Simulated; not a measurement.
# H8Ba4, a composed functional: a self-consistent calculation at fixed positions

Program: an electronic-structure code (development build), plane waves with its own PAW datasets. The cell is strained, with displaced atoms. It was generated, and needn't be a real material.

## Input

Lengths are in Å, energies in eV and positions fractional. Keys for the starting density, mixing and convergence are left out.

```yaml
crystal:
  lattice:
    - [6.854434, -0.057704, 0.002881]
    - [-0.035411, 4.145435, 0.004338]
    - [0.003333, 0.008178, 7.710375]
  atoms:
    - { symbol: H, position: [0.044697, 0.249029, 0.187324] }
    - { symbol: H, position: [0.467498, 0.780942, 0.657505] }
    - { symbol: H, position: [0.538634, 0.27634, 0.337146] }
    - { symbol: H, position: [0.951369, 0.749857, 0.807337] }
    - { symbol: Ba, position: [0.287229, 0.265226, 0.880122] }
    - { symbol: Ba, position: [0.249295, 0.750126, 0.370516] }
    - { symbol: Ba, position: [0.736583, 0.261859, 0.598282] }
    - { symbol: Ba, position: [0.719097, 0.765894, 0.108245] }
    - { symbol: H, position: [0.62428, 0.269066, 0.901349] }
    - { symbol: H, position: [0.852149, 0.77564, 0.413958] }
    - { symbol: H, position: [0.179612, 0.2369, 0.591576] }
    - { symbol: H, position: [0.375154, 0.685126, 0.065974] }
kpoints:
  mp_grid: { grid: [3, 4, 3], shift: [0.5, 0.0, 0.0] }
magnetization:
  spin_polarized: false
scf:
  occupations: { method: gaussian, width: 0.046 }
  lower_state_search: "off"
hamiltonian:
  pseudopotentials: { kind: paw }
  xc: { exchange: { rpbe: 0.84, slater: 0.16 }, correlation: lyp }
basis:
  ecutwfc: 420
```

## Result

- Free energy: -23792.3327 eV per cell, -1982.6944 eV per atom (its zero depends on the PAW datasets)
- Energy extrapolated to zero smearing: -23792.3327 eV per cell
- Valence electrons: 48
- k-points at the start of the run: 19
- Spin: not polarised

Electrons near each atom are the smooth valence density's integral over a sphere (radii in Å: H 0.66, Ba 1.40). The spheres may overlap, only waves up to 11 Å⁻¹ are summed, and the values aren't ionic charges.

| Atom | Electrons |
|---|---|
| H 1 | 0.62 |
| H 2 | 0.64 |
| H 3 | 0.65 |
| H 4 | 0.61 |
| Ba 5 | 7.40 |
| Ba 6 | 7.35 |
| Ba 7 | 7.37 |
| Ba 8 | 7.37 |
| H 9 | 0.70 |
| H 10 | 0.67 |
| H 11 | 0.66 |
| H 12 | 0.71 |

Long-wave Fourier components of the smooth valence density, as its integral over the cell times exp(-iG·r), in electrons:

| h k l | d, Å | Re | Im |
|---|---|---|---|
| 0 0 1 | 7.710 | -0.30 | -0.50 |
| 1 0 0 | 6.854 | -4.31 | -0.02 |
| 1 0 1 | 5.125 | -2.16 | -1.27 |
| 1 0 -1 | 5.120 | -1.96 | 0.28 |
| 0 1 0 | 4.145 | -0.61 | -0.09 |
| 0 0 2 | 3.855 | 2.36 | 0.49 |
| 0 1 1 | 3.654 | 10.4 | 0.32 |
| 0 1 -1 | 3.648 | -11.1 | 1.23 |
| 1 -1 0 | 3.574 | 0.78 | -0.09 |
| 1 1 0 | 3.520 | 0.23 | 1.42 |
| 2 0 0 | 3.427 | -14.0 | -0.28 |
| 1 0 2 | 3.361 | 11.8 | 2.06 |
| 1 0 -2 | 3.359 | -13.9 | 1.73 |
| 1 -1 -1 | 3.244 | 8.00 | 0.80 |

This state isn't known to be the ground state.
